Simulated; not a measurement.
# HoW2Si2, PBE: a self-consistent calculation at fixed positions

Program: an electronic-structure code (development build), plane waves with its own PAW datasets. The cell is a known structure type with other elements put in, then strained and with its atoms displaced. It was generated, and needn't be a real material.

## Input

Lengths are in Å, energies in eV and positions fractional. Keys for the starting density, mixing and convergence are left out.

```yaml
crystal:
  lattice:
    - [0.037379, 4.163906, -0.046127]
    - [4.279717, 0.037379, -0.001178]
    - [2.159995, 2.157332, -5.215226]
  atoms:
    - { symbol: Ho, position: [0.006984, 0.058419, 0.987797] }
    - { symbol: W, position: [0.669086, 0.262855, 0.515195] }
    - { symbol: W, position: [0.253447, 0.754657, 0.485481] }
    - { symbol: Si, position: [0.410433, 0.438122, 0.223812] }
    - { symbol: Si, position: [0.655256, 0.603183, 0.748605] }
kpoints:
  mp_grid: { grid: [5, 5, 4], shift: [0.5, 0.0, 0.0] }
magnetization:
  spin_polarized: false
scf:
  occupations: { method: fermi_dirac }
  lower_state_search: "off"
hamiltonian:
  pseudopotentials: { kind: paw }
  xc: pbe
basis:
  ecutwfc: 420
```

## Result

- Free energy: -33358.1994 eV per cell, -6671.6399 eV per atom (its zero depends on the PAW datasets)
- Energy extrapolated to zero smearing: -33357.8370 eV per cell
- Valence electrons: 57
- k-points at the start of the run: 51
- Spin: not polarised

Electrons near each atom are the smooth valence density's integral over a sphere (radii in Å: Ho 1.40, W 1.40, Si 1.40). The spheres may overlap, only waves up to 11 Å⁻¹ are summed, and the values aren't ionic charges.

| Atom | Electrons |
|---|---|
| Ho 1 | 18.96 |
| W 2 | 12.64 |
| W 3 | 12.62 |
| Si 4 | 3.92 |
| Si 5 | 3.97 |

Long-wave Fourier components of the smooth valence density, as its integral over the cell times exp(-iG·r), in electrons:

| h k l | d, Å | Re | Im |
|---|---|---|---|
| 0 0 1 | 5.191 | -4.13 | 1.46 |
| 0 1 1 | 3.957 | 15.4 | -4.62 |
| 0 1 0 | 3.956 | 10.9 | -5.26 |
| 1 0 1 | 3.893 | 16.1 | 1.65 |
| 1 0 0 | 3.835 | 8.23 | -1.31 |
| 1 1 1 | 3.011 | 0.65 | -7.83 |
| 1 -1 0 | 2.958 | 1.58 | -0.03 |
| 0 1 2 | 2.691 | 10.8 | -2.44 |
| 0 1 -1 | 2.690 | 11.2 | -5.51 |
| 1 0 2 | 2.690 | 12.4 | 1.03 |
| 1 0 -1 | 2.633 | 17.4 | -0.75 |
| 1 1 2 | 2.623 | 23.7 | -0.78 |
| 0 0 2 | 2.595 | 22.5 | 1.56 |
| 1 -1 1 | 2.587 | 22.9 | 8.23 |

This state isn't known to be the ground state.
